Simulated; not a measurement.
# Cl2Sm2O2, PBE: a self-consistent calculation at fixed positions

Program: an electronic-structure code (development build), plane waves with its own PAW datasets. The cell is a known structure type with other elements put in, at an estimated volume. It was generated, and needn't be a real material.

## Input

Lengths are in Å, energies in eV and positions fractional. Keys for the starting density, mixing and convergence are left out.

```yaml
crystal:
  lattice:
    - [4.07715611, 0.0, 0.0]
    - [0.0, 4.07715611, 0.0]
    - [0.0, 0.0, 6.83796207]
  atoms:
    - { symbol: Cl, position: [0.25, 0.25, 0.6299] }
    - { symbol: Cl, position: [0.75, 0.75, 0.3701] }
    - { symbol: Sm, position: [0.25, 0.25, 0.17482], spin: 5.0 }
    - { symbol: Sm, position: [0.75, 0.75, 0.82518], spin: 5.0 }
    - { symbol: O, position: [0.25, 0.75, 0.0] }
    - { symbol: O, position: [0.75, 0.25, 0.0] }
kpoints:
  mp_grid: { grid: [5, 5, 3], shift: [0.0, 0.0, 0.5] }
magnetization:
  spin_polarized: true
scf:
  occupations: { method: fermi_dirac, width: 0.0785 }
hamiltonian:
  pseudopotentials: { kind: paw }
  xc: pbe
basis:
  ecutwfc: 420
```

## Result

- Free energy: -19794.4237 eV per cell, -3299.0706 eV per atom (its zero depends on the PAW datasets)
- Energy extrapolated to zero smearing: -19794.3016 eV per cell
- Valence electrons: 58
- k-points at the start of the run: 38 (the crystal's symmetry wasn't imposed)
- Spin: collinear
- Total spin moment of the cell: about 10.0 μB

Electrons near each atom are the smooth valence density's integral over a sphere (radii in Å: Cl 1.28, Sm 1.40, O 0.95). The spheres may overlap, only waves up to 11 Å⁻¹ are summed, and the values aren't ionic charges. The spin moments are the program's own, from other spheres that don't overlap.

| Atom | Electrons | Spin moment, μB |
|---|---|---|
| Cl 1 | 6.23 | -0.04 |
| Cl 2 | 6.23 | -0.04 |
| Sm 3 | 13.62 | 5.02 |
| Sm 4 | 13.62 | 5.02 |
| O 5 | 5.66 | -0.17 |
| O 6 | 5.66 | -0.17 |

Long-wave Fourier components of the smooth valence density, as its integral over the cell times exp(-iG·r), in electrons:

| h k l | d, Å | Re | Im |
|---|---|---|---|
| 0 0 1 | 6.838 | 15.6 | 0.00 |
| 0 1 1 | 3.502 | -11.3 | 0.00 |
| 0 1 -1 | 3.502 | 11.3 | 0.00 |
| 1 0 1 | 3.502 | -11.3 | -0.01 |
| 1 0 -1 | 3.502 | 11.3 | 0.01 |
| 0 0 2 | 3.419 | -2.00 | 0.00 |
| 1 1 0 | 2.883 | -14.5 | -0.01 |
| 1 -1 0 | 2.883 | 14.5 | 0.01 |
| 1 1 1 | 2.656 | 5.35 | 0.00 |
| 1 1 -1 | 2.656 | 5.37 | 0.00 |
| 1 -1 1 | 2.656 | -5.37 | 0.00 |
| 1 -1 -1 | 2.656 | -5.35 | 0.00 |
| 0 1 2 | 2.620 | -17.9 | 0.00 |
| 0 1 -2 | 2.620 | 17.8 | 0.00 |

This state isn't known to be the ground state. An open f shell has many self-consistent states, and a run often ends in a higher one.
